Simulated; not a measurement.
# Tl2O2Br2, a composed functional: a self-consistent calculation at fixed positions

Program: an electronic-structure code (development build), plane waves with its own PAW datasets. The cell is a known structure type with other elements put in, then strained and with its atoms displaced. It was generated, and needn't be a real material.

## Input

Lengths are in Å, energies in eV and positions fractional. Keys for the starting density, mixing and convergence are left out.

```yaml
crystal:
  lattice:
    - [3.894763, 0.054878, -0.099313]
    - [0.054878, 3.904348, 0.020253]
    - [-0.204839, 0.041772, 8.194907]
  atoms:
    - { symbol: Tl, position: [0.004658, 0.489324, 0.150976] }
    - { symbol: Tl, position: [0.509289, 0.025697, 0.869517] }
    - { symbol: O, position: [0.996258, 0.056788, 0.018354] }
    - { symbol: O, position: [0.482316, 0.497428, 0.975899] }
    - { symbol: Br, position: [0.989681, 0.512773, 0.666096] }
    - { symbol: Br, position: [0.503905, 0.028713, 0.350737] }
kpoints:
  mp_grid: { grid: [5, 5, 3], shift: [0.0, 0.0, 0.5] }
magnetization:
  spin_polarized: false
scf:
  occupations: { method: fermi_dirac, width: 0.0459 }
  lower_state_search: "off"
hamiltonian:
  pseudopotentials: { kind: paw }
  xc: { exchange: { rpbe: 0.13, rpw86: 0.87 }, correlation: pbe }
basis:
  ecutwfc: 420
```

## Result

- Free energy: -29805.9366 eV per cell, -4967.6561 eV per atom (its zero depends on the PAW datasets)
- Energy extrapolated to zero smearing: -29805.9352 eV per cell
- Valence electrons: 52
- k-points at the start of the run: 38
- Spin: not polarised

Electrons near each atom are the smooth valence density's integral over a sphere (radii in Å: Tl 1.40, O 0.95, Br 1.40). The spheres may overlap, only waves up to 11 Å⁻¹ are summed, and the values aren't ionic charges.

| Atom | Electrons |
|---|---|
| Tl 1 | 11.21 |
| Tl 2 | 11.27 |
| O 3 | 5.65 |
| O 4 | 5.63 |
| Br 5 | 5.97 |
| Br 6 | 5.95 |

Long-wave Fourier components of the smooth valence density, as its integral over the cell times exp(-iG·r), in electrons:

| h k l | d, Å | Re | Im |
|---|---|---|---|
| 0 0 1 | 8.187 | 19.4 | -0.35 |
| 0 0 2 | 4.093 | 3.08 | 1.14 |
| 0 1 0 | 3.903 | -0.49 | -4.21 |
| 1 0 0 | 3.890 | 0.06 | 0.16 |
| 1 0 -1 | 3.585 | 0.16 | 7.00 |
| 0 1 1 | 3.539 | -0.31 | 2.09 |
| 0 1 -1 | 3.508 | 0.63 | -7.45 |
| 1 0 1 | 3.446 | -0.96 | -7.72 |
| 1 0 -2 | 2.894 | -1.76 | 19.5 |
| 0 1 2 | 2.841 | 2.88 | 13.6 |
| 0 1 -2 | 2.809 | 0.99 | -15.9 |
| 1 1 0 | 2.795 | -9.08 | 0.82 |
| 1 0 2 | 2.751 | -2.20 | -19.1 |
| 0 0 3 | 2.729 | 1.41 | 1.82 |

This state isn't known to be the ground state.
